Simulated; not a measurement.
# Rb4Si4H8, a composed functional: a self-consistent calculation at fixed positions

Program: an electronic-structure code (development build), plane waves with its own PAW datasets. The cell is a known structure type with other elements put in, at an estimated volume, with no exact symmetry. It was generated, and needn't be a real material.

## Input

Lengths are in Å, energies in eV and positions fractional. Keys for the starting density, mixing and convergence are left out.

```yaml
crystal:
  lattice:
    - [7.33945327, -0.00117773, -0.00688333]
    - [-0.00070805, 4.36745786, -0.00279396]
    - [-0.00881536, -0.00594798, 9.30664006]
  atoms:
    - { symbol: Rb, position: [0.386369, 0.261795, 0.167496] }
    - { symbol: Rb, position: [0.105551, 0.73047, 0.673548] }
    - { symbol: Rb, position: [0.89013, 0.247851, 0.324563] }
    - { symbol: Rb, position: [0.611239, 0.762715, 0.833105] }
    - { symbol: Si, position: [0.438947, 0.25772, 0.526024] }
    - { symbol: Si, position: [0.056415, 0.754206, 0.033258] }
    - { symbol: Si, position: [0.930995, 0.247422, 0.958566] }
    - { symbol: Si, position: [0.569395, 0.75163, 0.474999] }
    - { symbol: H, position: [0.207848, 0.246718, 0.488394] }
    - { symbol: H, position: [0.281694, 0.762239, 0.983346] }
    - { symbol: H, position: [0.708976, 0.224702, 0.022883] }
    - { symbol: H, position: [0.781266, 0.751563, 0.520972] }
    - { symbol: H, position: [0.116066, 0.753538, 0.201205] }
    - { symbol: H, position: [0.401762, 0.239577, 0.694545] }
    - { symbol: H, position: [0.601226, 0.7551, 0.295503] }
    - { symbol: H, position: [0.908743, 0.24739, 0.780668] }
kpoints:
  mp_grid: { grid: [3, 4, 2], shift: [0.5, 0.5, 0.5] }
magnetization:
  spin_polarized: false
scf:
  occupations: { method: fermi_dirac }
  lower_state_search: "off"
hamiltonian:
  pseudopotentials: { kind: paw }
  xc: { exchange: b88, correlation: pbe }
basis:
  ecutwfc: 420
```

## Result

- Free energy: -15799.9098 eV per cell, -987.4944 eV per atom (its zero depends on the PAW datasets)
- Energy extrapolated to zero smearing: -15799.7760 eV per cell
- Valence electrons: 60
- k-points at the start of the run: 12
- Spin: not polarised

Electrons near each atom are the smooth valence density's integral over a sphere (radii in Å: Rb 1.40, Si 1.40, H 0.66). The spheres may overlap, only waves up to 11 Å⁻¹ are summed, and the values aren't ionic charges.

| Atom | Electrons |
|---|---|
| Rb 1 | 7.49 |
| Rb 2 | 7.49 |
| Rb 3 | 7.48 |
| Rb 4 | 7.49 |
| Si 5 | 3.50 |
| Si 6 | 3.45 |
| Si 7 | 3.42 |
| Si 8 | 3.52 |
| H 9 | 0.64 |
| H 10 | 0.65 |
| H 11 | 0.63 |
| H 12 | 0.67 |
| H 13 | 0.67 |
| H 14 | 0.68 |
| H 15 | 0.65 |
| H 16 | 0.65 |

Long-wave Fourier components of the smooth valence density, as its integral over the cell times exp(-iG·r), in electrons:

| h k l | d, Å | Re | Im |
|---|---|---|---|
| 0 0 1 | 9.307 | 0.41 | 0.16 |
| 1 0 0 | 7.339 | 0.31 | 0.38 |
| 1 0 -1 | 5.768 | 0.45 | -0.35 |
| 1 0 1 | 5.758 | -0.04 | 0.20 |
| 0 0 2 | 4.653 | -4.07 | -0.39 |
| 0 1 0 | 4.367 | -0.24 | -0.07 |
| 0 1 -1 | 3.956 | 15.7 | 0.16 |
| 0 1 1 | 3.952 | -14.5 | 0.28 |
| 1 0 -2 | 3.933 | 12.1 | 0.09 |
| 1 0 2 | 3.927 | -14.1 | 0.01 |
| 1 -1 0 | 3.754 | -0.14 | 1.07 |
| 1 1 0 | 3.753 | -0.73 | 1.02 |
| 2 0 0 | 3.670 | 6.72 | -0.12 |
| 1 1 -1 | 3.483 | 0.20 | 1.25 |

This state isn't known to be the ground state.
